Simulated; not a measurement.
# Ir6Sn5Si2, PBE: a self-consistent calculation at fixed positions

Program: an electronic-structure code (development build), plane waves with its own PAW datasets. The cell is a known structure type with other elements put in, at an estimated volume. It was generated, and needn't be a real material.

## Input

Lengths are in Å, energies in eV and positions fractional. Keys for the starting density, mixing and convergence are left out.

```yaml
crystal:
  lattice:
    - [6.7889, 0.0, 0.0]
    - [-3.39445, 5.879362, 0.0]
    - [0.0, 0.0, 5.760937]
  atoms:
    - { symbol: Ir, position: [0.2551, 0.0, 0.2545] }
    - { symbol: Ir, position: [0.7449, 0.7449, 0.7455] }
    - { symbol: Ir, position: [0.0, 0.2551, 0.2545] }
    - { symbol: Ir, position: [0.2551, 0.0, 0.7455] }
    - { symbol: Ir, position: [0.7449, 0.7449, 0.2545] }
    - { symbol: Ir, position: [0.0, 0.2551, 0.7455] }
    - { symbol: Sn, position: [0.3333, 0.6667, 0.5] }
    - { symbol: Sn, position: [0.6667, 0.3333, 0.5] }
    - { symbol: Sn, position: [0.0, 0.5968, 0.0] }
    - { symbol: Sn, position: [0.5968, 0.0, 0.0] }
    - { symbol: Sn, position: [0.4032, 0.4032, 0.0] }
    - { symbol: Si, position: [0.0, 0.0, 0.0] }
    - { symbol: Si, position: [0.0, 0.0, 0.5] }
kpoints:
  mp_grid: { grid: [3, 3, 3], shift: [0.0, 0.0, 0.0] }
magnetization:
  spin_polarized: false
scf:
  occupations: { method: fermi_dirac }
  lower_state_search: "off"
hamiltonian:
  pseudopotentials: { kind: paw }
  xc: pbe
basis:
  ecutwfc: 420
```

## Result

- Free energy: -103006.1882 eV per cell, -7923.5529 eV per atom (its zero depends on the PAW datasets)
- Energy extrapolated to zero smearing: -103006.0987 eV per cell
- Valence electrons: 180
- k-points at the start of the run: 8
- Spin: not polarised

Electrons near each atom are the smooth valence density's integral over a sphere (radii in Å: Ir 1.40, Sn 1.40, Si 1.40). The spheres may overlap, only waves up to 11 Å⁻¹ are summed, and the values aren't ionic charges.

| Atom | Electrons |
|---|---|
| Ir 1 | 16.33 |
| Ir 2 | 16.33 |
| Ir 3 | 16.33 |
| Ir 4 | 16.33 |
| Ir 5 | 16.33 |
| Ir 6 | 16.33 |
| Sn 7 | 12.18 |
| Sn 8 | 12.18 |
| Sn 9 | 12.36 |
| Sn 10 | 12.36 |
| Sn 11 | 12.36 |
| Si 12 | 5.39 |
| Si 13 | 5.44 |

Long-wave Fourier components of the smooth valence density, as its integral over the cell times exp(-iG·r), in electrons:

| h k l | d, Å | Re | Im |
|---|---|---|---|
| 0 1 0 | 5.879 | 13.8 | 0.00 |
| 1 0 0 | 5.879 | 13.8 | 0.00 |
| 1 -1 0 | 5.879 | 13.8 | 0.00 |
| 0 0 1 | 5.761 | 9.15 | 0.00 |
| 0 1 1 | 4.115 | 3.00 | 0.00 |
| 0 1 -1 | 4.115 | 3.00 | 0.00 |
| 1 0 1 | 4.115 | 3.00 | 0.00 |
| 1 0 -1 | 4.115 | 3.00 | 0.00 |
| 1 -1 1 | 4.115 | 3.01 | 0.00 |
| 1 -1 -1 | 4.115 | 3.01 | 0.00 |
| 1 1 0 | 3.394 | -14.3 | -27.2 |
| 1 -2 0 | 3.394 | -14.3 | -27.2 |
| 2 -1 0 | 3.394 | -14.3 | 27.2 |
| 0 2 0 | 2.940 | -11.8 | 0.00 |

This state isn't known to be the ground state.
